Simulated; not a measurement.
# Zr24Al8Fe4, r2SCAN: a self-consistent calculation at fixed positions

Program: an electronic-structure code (development build), plane waves with its own PAW datasets. The cell is a crystal's, with a point defect. It was generated, and needn't be a real material.

## Input

Lengths are in Å, energies in eV and positions fractional. Keys for the starting density, mixing and convergence are left out.

```yaml
crystal:
  lattice:
    - [8.11008, 0.051612, 0.055669]
    - [-3.986726, 6.917583, 3.398658]
    - [4.081194, -6.95792, 10.389651]
  atoms:
    - { symbol: Zr, position: [0.249819, 0.144246, 0.132947] }
    - { symbol: Zr, position: [0.284074, 0.380629, 0.386574] }
    - { symbol: Zr, position: [0.244725, 0.634682, 0.630675] }
    - { symbol: Zr, position: [0.249122, 0.861522, 0.887003] }
    - { symbol: Zr, position: [0.76201, 0.954796, 0.174696] }
    - { symbol: Zr, position: [0.745053, 0.176197, 0.422009] }
    - { symbol: Zr, position: [0.728447, 0.441943, 0.700068] }
    - { symbol: Zr, position: [0.757498, 0.694269, 0.935584] }
    - { symbol: Zr, position: [0.02645, 0.325344, 0.046109] }
    - { symbol: Zr, position: [0.996334, 0.557972, 0.325194] }
    - { symbol: Al, position: [0.987041, 0.806399, 0.559133] }
    - { symbol: Zr, position: [0.003357, 0.056069, 0.809566] }
    - { symbol: Al, position: [0.322885, 0.86197, 0.20758] }
    - { symbol: Al, position: [0.334513, 0.136005, 0.457993] }
    - { symbol: Al, position: [0.335797, 0.385491, 0.704137] }
    - { symbol: Zr, position: [0.321492, 0.613901, 0.955216] }
    - { symbol: Al, position: [0.64736, 0.367118, 0.040492] }
    - { symbol: Al, position: [0.679643, 0.638428, 0.282431] }
    - { symbol: Al, position: [0.667361, 0.855924, 0.533846] }
    - { symbol: Al, position: [0.658909, 0.120273, 0.80496] }
    - { symbol: Fe, position: [0.985665, 0.01325, 0.004627] }
    - { symbol: Fe, position: [0.003762, 0.269847, 0.244194] }
    - { symbol: Fe, position: [0.997543, 0.503441, 0.509186] }
    - { symbol: Fe, position: [0.985422, 0.728004, 0.745026] }
    - { symbol: Zr, position: [0.597142, 0.992702, 0.990529] }
    - { symbol: Zr, position: [0.621138, 0.258764, 0.254988] }
    - { symbol: Zr, position: [0.618032, 0.499514, 0.50403] }
    - { symbol: Zr, position: [0.615281, 0.77253, 0.760922] }
    - { symbol: Zr, position: [0.421682, 0.54921, 0.151963] }
    - { symbol: Zr, position: [0.402411, 0.793879, 0.417252] }
    - { symbol: Zr, position: [0.403335, 0.040574, 0.641106] }
    - { symbol: Zr, position: [0.37337, 0.277006, 0.906425] }
    - { symbol: Zr, position: [0.997401, 0.70858, 0.085446] }
    - { symbol: Zr, position: [0.023786, 0.952475, 0.332873] }
    - { symbol: Zr, position: [0.983656, 0.20152, 0.610352] }
    - { symbol: Zr, position: [0.994222, 0.460882, 0.854339] }
kpoints:
  mp_grid: { grid: [3, 3, 2], shift: [0.5, 0.5, 0.5] }
magnetization:
  spin_polarized: false
scf:
  occupations: { method: fermi_dirac, width: 0.0266 }
  lower_state_search: "off"
hamiltonian:
  pseudopotentials: { kind: paw }
  xc: r2scan
basis:
  ecutwfc: 500
```

## Result

- Free energy: -122950.9383 eV per cell, -3415.3038 eV per atom (its zero depends on the PAW datasets)
- Energy extrapolated to zero smearing: -122950.8895 eV per cell
- Valence electrons: 376
- k-points at the start of the run: 9
- Spin: not polarised

Electrons near each atom are the smooth valence density's integral over a sphere (radii in Å: Zr 1.40, Al 1.40, Fe 1.40). The spheres may overlap, only waves up to 11 Å⁻¹ are summed, and the values aren't ionic charges.

| Atom | Electrons |
|---|---|
| Zr 1 | 10.00 |
| Zr 2 | 9.91 |
| Zr 3 | 10.06 |
| Zr 4 | 10.03 |
| Zr 5 | 10.08 |
| Zr 6 | 9.96 |
| Zr 7 | 10.02 |
| Zr 8 | 10.07 |
| Zr 9 | 10.12 |
| Zr 10 | 10.03 |
| Al 11 | 1.93 |
| Zr 12 | 9.99 |
| Al 13 | 2.04 |
| Al 14 | 2.10 |
| Al 15 | 2.07 |
| Zr 16 | 10.29 |
| Al 17 | 2.14 |
| Al 18 | 2.10 |
| Al 19 | 2.08 |
| Al 20 | 2.18 |
| Fe 21 | 16.06 |
| Fe 22 | 15.93 |
| Fe 23 | 15.77 |
| Fe 24 | 15.93 |
| Zr 25 | 9.97 |
| Zr 26 | 9.90 |
| Zr 27 | 9.93 |
| Zr 28 | 9.96 |
| Zr 29 | 9.93 |
| Zr 30 | 9.90 |
| Zr 31 | 9.84 |
| Zr 32 | 9.97 |
| Zr 33 | 9.97 |
| Zr 34 | 9.88 |
| Zr 35 | 9.80 |
| Zr 36 | 9.97 |

Long-wave Fourier components of the smooth valence density, as its integral over the cell times exp(-iG·r), in electrons:

| h k l | d, Å | Re | Im |
|---|---|---|---|
| 0 0 1 | 12.382 | 19.8 | 2.29 |
| 0 1 0 | 7.672 | -12.2 | -0.87 |
| 1 0 0 | 7.045 | 54.8 | -3.47 |
| 1 -1 1 | 6.966 | 63.0 | 1.59 |
| 0 1 -1 | 6.953 | 67.8 | 13.2 |
| 1 0 1 | 6.831 | 8.57 | -8.37 |
| 1 -1 0 | 6.719 | -5.65 | 14.3 |
| 0 0 2 | 6.191 | 5.93 | 10.3 |
| 0 1 1 | 6.162 | -4.58 | 5.84 |
| 1 0 -1 | 5.598 | 8.34 | -4.56 |
| 1 -1 2 | 5.581 | -2.81 | 9.79 |
| 1 0 2 | 5.288 | -7.16 | -11.7 |
| 1 -1 -1 | 5.217 | 10.9 | 12.5 |
| 0 1 -2 | 5.169 | 1.82 | 4.89 |

This state isn't known to be the ground state.
